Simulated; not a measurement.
# SnTiO3, HSE06: a self-consistent calculation at fixed positions

Program: an electronic-structure code (development build), plane waves with its own PAW datasets. The cell is a known structure type with other elements put in, then strained and with its atoms displaced. It was generated, and needn't be a real material.

## Input

Lengths are in Å, energies in eV and positions fractional. Keys for the starting density, mixing and convergence are left out.

```yaml
crystal:
  lattice:
    - [3.794608, 0.017174, 0.017359]
    - [0.017174, 3.798483, -0.047374]
    - [0.017359, -0.047374, 3.842653]
  atoms:
    - { symbol: Sn, position: [0.000367, 0.002737, 0.003915], spin: 0.0 }
    - { symbol: Ti, position: [0.494046, 0.500292, 0.500171], spin: 1.0 }
    - { symbol: O, position: [0.501851, 0.508748, 0.003472], spin: 0.0 }
    - { symbol: O, position: [0.011009, 0.492518, 0.499551], spin: 0.0 }
    - { symbol: O, position: [0.501678, 0.992216, 0.505544], spin: 0.0 }
kpoints:
  mp_grid: { grid: [3, 3, 3], shift: [0, 0, 0] }
magnetization:
  spin_polarized: true
scf:
  occupations: { method: fermi_dirac }
hamiltonian:
  pseudopotentials: { kind: paw }
  xc: hse06
basis:
  ecutwfc: 420
```

## Result

The hybrid ran on the mesh above. Its free energy and density were then corrected to a 5×5×5 mesh, by adding the change that a PBE run showed between the two meshes.

- Free energy: -10232.2148 eV per cell, -2046.4430 eV per atom (its zero depends on the PAW datasets)
- Valence electrons: 44
- k-points at the start of the run: 14
- Spin: collinear, with every site's spin moment under 0.01 μB

Electrons near each atom are the smooth valence density's integral over a sphere (radii in Å: Sn 1.40, Ti 1.40, O 0.95). The spheres may overlap, only waves up to 11 Å⁻¹ are summed, and the values aren't ionic charges.

| Atom | Electrons |
|---|---|
| Sn 1 | 11.93 |
| Ti 2 | 12.50 |
| O 3 | 5.80 |
| O 4 | 5.82 |
| O 5 | 5.81 |

Long-wave Fourier components of the smooth valence density, as the integral over the cell of the density times exp(-iG·r), in electrons:

| h k l | d, Å | Re | Im |
|---|---|---|---|
| 0 0 1 | 3.842 | -3.87 | -0.18 |
| 0 1 0 | 3.797 | -3.85 | 0.15 |
| 1 0 0 | 3.794 | -3.86 | -0.59 |
| 0 1 -1 | 2.735 | 9.81 | 0.01 |
| 1 0 1 | 2.712 | 9.73 | 0.28 |
| 1 1 0 | 2.697 | 9.66 | -0.25 |
| 1 0 -1 | 2.687 | 9.65 | 0.79 |
| 1 -1 0 | 2.672 | 9.61 | 1.29 |
| 0 1 1 | 2.668 | 9.58 | 0.14 |
| 1 1 -1 | 2.219 | 11.1 | -0.16 |
| 1 -1 1 | 2.219 | 11.1 | -0.93 |
| 1 1 1 | 2.196 | 11.0 | -0.81 |
| 1 -1 -1 | 2.169 | 10.8 | -0.26 |
| 0 0 2 | 1.921 | 18.1 | -0.57 |

This state isn't known to be the ground state. A hybrid can settle in a wrong state on a partly filled d or f shell, so these values are doubtful.
